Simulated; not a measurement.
# AgBiSe2, a composed functional: a self-consistent calculation at fixed positions

Program: an electronic-structure code (development build), plane waves with its own PAW datasets. The cell matches entry 9011022 of the Crystallography Open Database, at 0.979 times its volume per atom.

## Input

Lengths are in Å, energies in eV and positions fractional. Keys for the starting density, mixing and convergence are left out.

```yaml
crystal:
  lattice:
    - [1.226301, -3.949316, 0.0]
    - [0.0, 2.165039, -3.523285]
    - [5.746294, 3.949316, 0.0]
  atoms:
    - { symbol: Ag, position: [0.0, 0.0, 0.0] }
    - { symbol: Bi, position: [0.5, 0.5, 0.5] }
    - { symbol: Se, position: [0.26, 0.74, 0.78] }
    - { symbol: Se, position: [0.74, 0.26, 0.22] }
kpoints:
  mp_grid: { grid: [3, 3, 2], shift: [0, 0, 0] }
magnetization:
  spin_polarized: false
scf:
  occupations: { method: fermi_dirac }
hamiltonian:
  pseudopotentials: { kind: paw }
  xc:
    exchange: pbe
    correlation: pbe
    exx: { coeff: 0.31, omega: 0.289 }
basis:
  ecutwfc: 420
```

## Result

The hybrid ran on the mesh above. Its free energy and density were then corrected to a 5×5×3 mesh, by adding the change that a PBE run showed between the two meshes.

- Free energy: -30938.5369 eV per cell, -7734.6342 eV per atom (its zero depends on the PAW datasets)
- Valence electrons: 66
- k-points at the start of the run: 8
- Spin: not polarised

Electrons near each atom are the smooth valence density's integral over a sphere (radii in Å: Ag 1.40, Bi 1.40, Se 1.40). The spheres may overlap, only waves up to 11 Å⁻¹ are summed, and the values aren't ionic charges.

| Atom | Electrons |
|---|---|
| Ag 1 | 18.01 |
| Bi 2 | 12.56 |
| Se 3 | 14.99 |
| Se 4 | 14.99 |

Long-wave Fourier components of the smooth valence density, as its integral over the cell times exp(-iG·r), in electrons:

| h k l | d, Å | Re | Im |
|---|---|---|---|
| 0 0 1 | 6.551 | 10.1 | 0.00 |
| 1 0 0 | 3.523 | 3.44 | 0.00 |
| 0 1 0 | 3.523 | 3.44 | 0.00 |
| 1 -1 -1 | 3.523 | 3.44 | 0.00 |
| 1 0 -1 | 3.365 | -0.76 | 0.00 |
| 1 -1 0 | 3.365 | -0.77 | 0.00 |
| 0 1 1 | 3.365 | -0.76 | 0.00 |
| 0 0 2 | 3.276 | 0.54 | 0.00 |
| 0 1 -1 | 2.894 | 40.4 | 0.00 |
| 1 0 1 | 2.894 | 40.4 | 0.00 |
| 1 -1 -2 | 2.894 | 40.4 | 0.00 |
| 1 0 -2 | 2.647 | -1.40 | 0.00 |
| 0 1 2 | 2.647 | -1.40 | 0.00 |
| 1 -1 1 | 2.647 | -1.40 | 0.00 |

This state isn't known to be the ground state.
